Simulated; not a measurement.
# Al2CdTe4, r2SCAN: a self-consistent calculation at fixed positions

Program: an electronic-structure code (development build), plane waves with its own PAW datasets. The cell is a known structure type with other elements put in, then strained and with its atoms displaced. It was generated, and needn't be a real material.

## Input

Lengths are in Å, energies in eV and positions fractional. Keys for the starting density, mixing and convergence are left out.

```yaml
crystal:
  lattice:
    - [0.002105, 6.20647, -0.009488]
    - [6.19471, 0.002105, 0.022318]
    - [3.076097, 3.113773, -6.199504]
  atoms:
    - { symbol: Al, position: [0.516622, 0.504356, 0.002308] }
    - { symbol: Al, position: [0.787204, 0.286676, 0.49625] }
    - { symbol: Cd, position: [0.028255, 0.010174, 0.997478] }
    - { symbol: Te, position: [0.395509, 0.413398, 0.696013] }
    - { symbol: Te, position: [0.660345, 0.097249, 0.284647] }
    - { symbol: Te, position: [0.869634, 0.929342, 0.712494] }
    - { symbol: Te, position: [0.12571, 0.661653, 0.239406] }
kpoints:
  mp_grid: { grid: [3, 3, 3], shift: [0.5, 0.5, 0.5] }
magnetization:
  spin_polarized: false
scf:
  occupations: { method: fermi_dirac }
  lower_state_search: "off"
hamiltonian:
  pseudopotentials: { kind: paw }
  xc: r2scan
basis:
  ecutwfc: 500
```

## Result

- Free energy: -37330.4294 eV per cell, -5332.9185 eV per atom (its zero depends on the PAW datasets)
- Energy extrapolated to zero smearing: -37330.4291 eV per cell
- Valence electrons: 90
- k-points at the start of the run: 14
- Spin: not polarised

Electrons near each atom are the smooth valence density's integral over a sphere (radii in Å: Al 1.40, Cd 1.40, Te 1.40). The spheres may overlap, only waves up to 11 Å⁻¹ are summed, and the values aren't ionic charges.

| Atom | Electrons |
|---|---|
| Al 1 | 1.63 |
| Al 2 | 2.27 |
| Cd 3 | 18.91 |
| Te 4 | 14.15 |
| Te 5 | 14.14 |
| Te 6 | 14.26 |
| Te 7 | 14.28 |

Long-wave Fourier components of the smooth valence density, as the integral over the cell of the density times exp(-iG·r), in electrons:

| h k l | d, Å | Re | Im |
|---|---|---|---|
| 0 0 1 | 6.206 | 7.90 | -0.56 |
| 0 1 0 | 5.559 | 19.9 | -0.22 |
| 1 0 1 | 5.558 | 18.5 | -10.5 |
| 1 0 0 | 5.544 | 16.7 | 2.16 |
| 0 1 1 | 5.527 | 19.0 | 1.58 |
| 1 1 1 | 4.386 | 15.1 | -7.21 |
| 1 -1 0 | 4.383 | 16.3 | 5.86 |
| 1 -1 1 | 3.592 | 8.66 | 36.5 |
| 1 1 0 | 3.587 | 26.3 | 37.7 |
| 1 1 2 | 3.577 | 15.0 | -44.8 |
| 1 -1 -1 | 3.568 | 15.2 | -44.4 |
| 0 1 -1 | 3.452 | 8.84 | 4.17 |
| 1 0 2 | 3.447 | 6.58 | -5.34 |
| 1 0 -1 | 3.438 | 16.5 | -2.60 |

This state isn't known to be the ground state.
